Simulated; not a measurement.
# P2B4C4, r2SCAN0: a self-consistent calculation at fixed positions

Program: an electronic-structure code (development build), plane waves with its own PAW datasets. The cell is a known structure type with other elements put in, at an estimated volume. It was generated, and needn't be a real material.

## Input

Lengths are in Å, energies in eV and positions fractional. Keys for the starting density, mixing and convergence are left out.

```yaml
crystal:
  lattice:
    - [5.096231, 0.0, 0.0]
    - [0.0, 5.096231, 0.0]
    - [0.0, 0.0, 3.373794]
  atoms:
    - { symbol: P, position: [0.0, 0.0, 0.0] }
    - { symbol: P, position: [0.5, 0.5, 0.0] }
    - { symbol: B, position: [0.3626, 0.8626, 0.5] }
    - { symbol: B, position: [0.1374, 0.3626, 0.5] }
    - { symbol: B, position: [0.6374, 0.1374, 0.5] }
    - { symbol: B, position: [0.8626, 0.6374, 0.5] }
    - { symbol: C, position: [0.162, 0.662, 0.5] }
    - { symbol: C, position: [0.338, 0.162, 0.5] }
    - { symbol: C, position: [0.838, 0.338, 0.5] }
    - { symbol: C, position: [0.662, 0.838, 0.5] }
kpoints:
  mp_grid: { grid: [2, 2, 4], shift: [0, 0, 0] }
magnetization:
  spin_polarized: false
scf:
  occupations: { method: fermi_dirac }
hamiltonian:
  pseudopotentials: { kind: paw }
  xc: r2scan0
basis:
  ecutwfc: 500
```

## Result

The hybrid ran on the mesh above. Its free energy and density were then corrected to a 4×4×5 mesh, by adding the change that an r2SCAN run showed between the two meshes.

- Free energy: -3138.4644 eV per cell, -313.8464 eV per atom (its zero depends on the PAW datasets)
- Valence electrons: 38
- k-points at the start of the run: 9
- Spin: not polarised

Electrons near each atom are the smooth valence density's integral over a sphere (radii in Å: P 1.39, B 1.15, C 1.06). The spheres may overlap, only waves up to 11 Å⁻¹ are summed, and the values aren't ionic charges.

| Atom | Electrons |
|---|---|
| P 1 | 4.09 |
| P 2 | 4.09 |
| B 3 | 4.17 |
| B 4 | 4.17 |
| B 5 | 4.17 |
| B 6 | 4.17 |
| C 7 | 4.48 |
| C 8 | 4.48 |
| C 9 | 4.48 |
| C 10 | 4.48 |

Long-wave Fourier components of the smooth valence density, as its integral over the cell times exp(-iG·r), in electrons:

| h k l | d, Å | Re | Im |
|---|---|---|---|
| 1 1 0 | 3.604 | -1.46 | 0.00 |
| 1 -1 0 | 3.604 | -1.46 | 0.00 |
| 0 0 1 | 3.374 | -13.0 | 0.00 |
| 0 2 0 | 2.548 | -2.36 | 0.00 |
| 2 0 0 | 2.548 | -2.36 | 0.00 |
| 1 1 1 | 2.463 | 5.60 | 0.00 |
| 1 1 -1 | 2.463 | 5.60 | 0.00 |
| 1 -1 1 | 2.463 | 5.60 | 0.00 |
| 1 -1 -1 | 2.463 | 5.60 | 0.00 |
| 1 2 0 | 2.279 | -2.75 | 0.00 |
| 1 -2 0 | 2.279 | 2.75 | 0.00 |
| 2 1 0 | 2.279 | 2.75 | 0.00 |
| 2 -1 0 | 2.279 | -2.75 | 0.00 |
| 0 2 1 | 2.033 | 3.55 | 0.00 |

This state isn't known to be the ground state.
